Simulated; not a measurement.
# F3SrHf, a composed functional: a self-consistent calculation at fixed positions

Program: an electronic-structure code (development build), plane waves with its own PAW datasets. The cell is a slab in vacuum. It was generated, and needn't be a real material.

## Input

Lengths are in Å, energies in eV and positions fractional. Keys for the starting density, mixing and convergence are left out.

```yaml
crystal:
  lattice:
    - [4.369687, 0.0, 0.0]
    - [-0.005431, -4.4228, 0.0]
    - [0.0, 0.0, 19.30461915]
  atoms:
    - { symbol: F, position: [0.985724, 0.977494, 0.55506663] }
    - { symbol: F, position: [0.03041, 0.450558, 0.44841513] }
    - { symbol: F, position: [0.503751, 0.012711, 0.44030913] }
    - { symbol: Sr, position: [0.45294, 0.471027, 0.55969087] }
    - { symbol: Hf, position: [0.009862, 0.936254, 0.46007555] }
kpoints:
  mp_grid: { grid: [4, 4, 1], shift: [0.5, 0.5, 0.0] }
magnetization:
  spin_polarized: false
scf:
  occupations: { method: fermi_dirac }
  lower_state_search: "off"
hamiltonian:
  pseudopotentials: { kind: paw }
  xc:
    exchange: { pbe: { weight: 1.0, kappa: 0.551, mu: 0.1373 } }
    correlation: pbe
efield:
  axis: 3
  dipole_correction: true
  amplitude: 0.263
basis:
  ecutwfc: 420
```

## Result

- Free energy: -21491.0322 eV per cell, -4298.2064 eV per atom (its zero depends on the PAW datasets)
- Energy extrapolated to zero smearing: -21490.9321 eV per cell
- Valence electrons: 57
- k-points at the start of the run: 8
- Spin: not polarised

Electrons near each atom are the smooth valence density's integral over a sphere (radii in Å: F 0.96, Sr 1.40, Hf 1.40). The spheres may overlap, only waves up to 11 Å⁻¹ are summed, and the values aren't ionic charges.

| Atom | Electrons |
|---|---|
| F 1 | 6.76 |
| F 2 | 6.68 |
| F 3 | 6.67 |
| Sr 4 | 7.98 |
| Hf 5 | 24.27 |

Long-wave Fourier components of the smooth valence density, as its integral over the cell times exp(-iG·r), in electrons:

| h k l | d, Å | Re | Im |
|---|---|---|---|
| 0 0 1 | 19.305 | -53.5 | -5.26 |
| 0 0 2 | 9.652 | 44.0 | 10.2 |
| 0 0 3 | 6.435 | -30.5 | -14.5 |
| 0 0 4 | 4.826 | 15.6 | 17.5 |
| 0 1 0 | 4.423 | 19.3 | 5.46 |
| 1 0 0 | 4.370 | 20.6 | -3.62 |
| 0 1 1 | 4.311 | -17.3 | -10.6 |
| 0 1 -1 | 4.311 | -19.9 | -0.10 |
| 1 0 1 | 4.262 | -20.2 | -1.38 |
| 1 0 -1 | 4.262 | -19.9 | 8.21 |
| 0 1 2 | 4.021 | 13.9 | 14.7 |
| 0 1 -2 | 4.021 | 18.8 | -4.66 |
| 1 0 2 | 3.981 | 18.6 | 6.19 |
| 1 0 -2 | 3.981 | 18.0 | -11.8 |

This state isn't known to be the ground state.
